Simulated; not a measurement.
# HgSe, r2SCAN: a self-consistent calculation at fixed positions

Program: an electronic-structure code (development build), plane waves with its own PAW datasets. The cell is a known structure type with other elements put in, then strained and with its atoms displaced. It was generated, and needn't be a real material.

## Input

Lengths are in Å, energies in eV and positions fractional. Keys for the starting density, mixing and convergence are left out.

```yaml
crystal:
  lattice:
    - [-0.017406, 2.965148, 2.936827]
    - [2.916833, 0.091657, 2.827764]
    - [3.019993, 2.959245, -0.011504]
  atoms:
    - { symbol: Hg, position: [0.067578, 0.985148, 0.913695] }
    - { symbol: Se, position: [0.558228, 0.428812, 0.511046] }
kpoints:
  mp_grid: { grid: [5, 6, 5], shift: [0.0, 0.5, 0.5] }
magnetization:
  spin_polarized: false
scf:
  occupations: { method: fermi_dirac, width: 0.0324 }
  lower_state_search: "off"
hamiltonian:
  pseudopotentials: { kind: paw }
  xc: r2scan
basis:
  ecutwfc: 500
```

## Result

- Free energy: -19306.0907 eV per cell, -9653.0453 eV per atom (its zero depends on the PAW datasets)
- Energy extrapolated to zero smearing: -19306.0891 eV per cell
- Valence electrons: 36
- k-points at the start of the run: 75
- Spin: not polarised

Electrons near each atom are the smooth valence density's integral over a sphere (radii in Å: Hg 1.40, Se 1.40). The spheres may overlap, only waves up to 11 Å⁻¹ are summed, and the values aren't ionic charges.

| Atom | Electrons |
|---|---|
| Hg 1 | 18.49 |
| Se 2 | 14.95 |

Long-wave Fourier components of the smooth valence density, as the integral over the cell of the density times exp(-iG·r), in electrons:

| h k l | d, Å | Re | Im |
|---|---|---|---|
| 1 0 0 | 3.430 | 1.54 | -1.46 |
| 0 0 1 | 3.418 | 0.06 | 7.93 |
| 1 1 1 | 3.402 | 1.66 | 2.74 |
| 0 1 0 | 3.262 | 2.95 | -3.72 |
| 0 1 1 | 2.974 | 20.0 | 11.3 |
| 1 0 1 | 2.914 | 21.8 | -3.04 |
| 1 1 0 | 2.885 | 22.0 | -3.08 |
| 1 0 -1 | 2.115 | 12.7 | -9.41 |
| 1 1 2 | 2.114 | 14.4 | 5.36 |
| 2 1 1 | 2.087 | 15.8 | -4.58 |
| 1 -1 0 | 2.051 | 12.5 | -9.79 |
| 1 2 1 | 2.029 | 14.7 | 5.87 |
| 0 1 -1 | 2.016 | 13.9 | 0.40 |
| 0 1 2 | 1.816 | -4.13 | 4.01 |

This state isn't known to be the ground state.
